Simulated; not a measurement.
# O8Er2Cr2, a composed functional: a self-consistent calculation at fixed positions

Program: an electronic-structure code (development build), plane waves with its own PAW datasets. The cell is a slab in vacuum. It was generated, and needn't be a real material.

## Input

Lengths are in Å, energies in eV and positions fractional. Keys for the starting density, mixing and convergence are left out.

```yaml
crystal:
  lattice:
    - [5.85804, 0.0, 0.0]
    - [-2.484269, -5.393056, 0.0]
    - [0.0, 0.0, 14.858857]
  atoms:
    - { symbol: O, position: [0.054142, 0.478331, 0.090185] }
    - { symbol: O, position: [0.063624, 0.992378, 0.138402] }
    - { symbol: O, position: [0.753717, 0.78467, 0.310711] }
    - { symbol: O, position: [0.25592, 0.797034, 0.264179] }
    - { symbol: O, position: [0.604634, 0.150221, 0.137353] }
    - { symbol: O, position: [0.90326, 0.31447, 0.3081] }
    - { symbol: O, position: [0.410746, 0.312252, 0.259626] }
    - { symbol: O, position: [0.599568, 0.662971, 0.089534] }
    - { symbol: Er, position: [0.835666, 0.570755, 0.196055] }
    - { symbol: Er, position: [0.846356, 0.074486, 0.032193] }
    - { symbol: Cr, position: [0.328403, 0.578899, 0.028859] }
    - { symbol: Cr, position: [0.318908, 0.052996, 0.200982] }
kpoints:
  mp_grid: { grid: [4, 4, 1], shift: [0.0, 0.0, 0.0] }
magnetization:
  spin_polarized: false
scf:
  occupations: { method: fermi_dirac }
  lower_state_search: standard
hamiltonian:
  pseudopotentials: { kind: paw }
  xc: { exchange: r2scan, correlation: pbe }
basis:
  ecutwfc: 500
```

## Result

- Free energy: -35495.4428 eV per cell, -2957.9536 eV per atom (its zero depends on the PAW datasets)
- Energy extrapolated to zero smearing: -35494.9932 eV per cell
- Valence electrons: 120
- k-points at the start of the run: 10
- Spin: not polarised

Electrons near each atom are the smooth valence density's integral over a sphere (radii in Å: O 0.95, Er 1.40, Cr 1.40). The spheres may overlap, only waves up to 11 Å⁻¹ are summed, and the values aren't ionic charges.

| Atom | Electrons |
|---|---|
| O 1 | 5.76 |
| O 2 | 5.81 |
| O 3 | 5.27 |
| O 4 | 5.59 |
| O 5 | 5.70 |
| O 6 | 5.24 |
| O 7 | 5.63 |
| O 8 | 5.73 |
| Er 9 | 19.88 |
| Er 10 | 19.94 |
| Cr 11 | 14.28 |
| Cr 12 | 16.03 |

Long-wave Fourier components of the smooth valence density, as its integral over the cell times exp(-iG·r), in electrons:

| h k l | d, Å | Re | Im |
|---|---|---|---|
| 0 0 1 | 14.859 | 57.9 | -78.6 |
| 0 0 2 | 7.429 | -12.3 | -44.7 |
| 0 1 0 | 5.393 | -0.61 | 1.64 |
| 1 0 0 | 5.321 | 10.6 | 12.7 |
| 0 1 1 | 5.069 | 5.05 | 1.93 |
| 0 1 -1 | 5.069 | 0.11 | -3.75 |
| 1 0 1 | 5.009 | 13.2 | 0.12 |
| 1 0 -1 | 5.009 | -1.42 | 11.7 |
| 1 -1 0 | 4.966 | -0.66 | 0.33 |
| 0 0 3 | 4.953 | 1.79 | -1.59 |
| 1 -1 1 | 4.710 | -21.9 | 22.0 |
| 1 -1 -1 | 4.710 | 24.3 | 17.0 |
| 0 1 2 | 4.364 | 5.40 | -3.64 |
| 0 1 -2 | 4.364 | 5.08 | -2.67 |

This state isn't known to be the ground state.
